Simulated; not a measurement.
# Pd6Ta2, PBE: a self-consistent calculation at fixed positions

Program: an electronic-structure code (development build), plane waves with its own PAW datasets. The cell is a known structure type with other elements put in, at an estimated volume. It was generated, and needn't be a real material.

## Input

Lengths are in Å, energies in eV and positions fractional. Keys for the starting density, mixing and convergence are left out.

```yaml
crystal:
  lattice:
    - [5.488348, 0.0, 0.0]
    - [0.0, 4.519117, 0.0]
    - [0.0, 0.0, 4.830301]
  atoms:
    - { symbol: Pd, position: [0.0, 0.5, 0.345] }
    - { symbol: Pd, position: [0.5, 0.0, 0.655] }
    - { symbol: Pd, position: [0.25, 0.0, 0.155] }
    - { symbol: Pd, position: [0.75, 0.0, 0.155] }
    - { symbol: Pd, position: [0.75, 0.5, 0.845] }
    - { symbol: Pd, position: [0.25, 0.5, 0.845] }
    - { symbol: Ta, position: [0.0, 0.0, 0.655] }
    - { symbol: Ta, position: [0.5, 0.5, 0.345] }
kpoints:
  mp_grid: { grid: [4, 4, 4], shift: [0.5, 0.0, 0.5] }
magnetization:
  spin_polarized: false
scf:
  occupations: { method: methfessel_paxton, width: 0.2142 }
  lower_state_search: "off"
hamiltonian:
  pseudopotentials: { kind: paw }
  xc: pbe
basis:
  ecutwfc: 420
```

## Result

- Free energy: -61705.2196 eV per cell, -7713.1525 eV per atom (its zero depends on the PAW datasets)
- Energy extrapolated to zero smearing: -61705.2165 eV per cell
- Valence electrons: 134
- k-points at the start of the run: 12
- Spin: not polarised

Electrons near each atom are the smooth valence density's integral over a sphere (radii in Å: Pd 1.40, Ta 1.40). The spheres may overlap, only waves up to 11 Å⁻¹ are summed, and the values aren't ionic charges.

| Atom | Electrons |
|---|---|
| Pd 1 | 17.59 |
| Pd 2 | 17.59 |
| Pd 3 | 17.56 |
| Pd 4 | 17.56 |
| Pd 5 | 17.56 |
| Pd 6 | 17.56 |
| Ta 7 | 11.16 |
| Ta 8 | 11.16 |

Long-wave Fourier components of the smooth valence density, as the integral over the cell of the density times exp(-iG·r), in electrons:

| h k l | d, Å | Re | Im |
|---|---|---|---|
| 0 0 1 | 4.830 | 6.04 | 0.00 |
| 1 0 1 | 3.626 | 0.00 | -8.84 |
| 1 0 -1 | 3.626 | 0.00 | 8.84 |
| 1 1 0 | 3.489 | -10.6 | 0.00 |
| 1 -1 0 | 3.489 | -10.6 | 0.00 |
| 0 1 1 | 3.300 | 0.00 | -8.80 |
| 0 1 -1 | 3.300 | 0.00 | 8.80 |
| 1 1 1 | 2.828 | 5.70 | 0.00 |
| 1 1 -1 | 2.828 | 5.70 | 0.00 |
| 1 -1 1 | 2.828 | 5.70 | 0.00 |
| 1 -1 -1 | 2.828 | 5.70 | 0.00 |
| 2 0 0 | 2.744 | -9.86 | 0.00 |
| 0 0 2 | 2.415 | -24.3 | 0.00 |
| 2 0 1 | 2.386 | -36.7 | 0.00 |

This state isn't known to be the ground state.
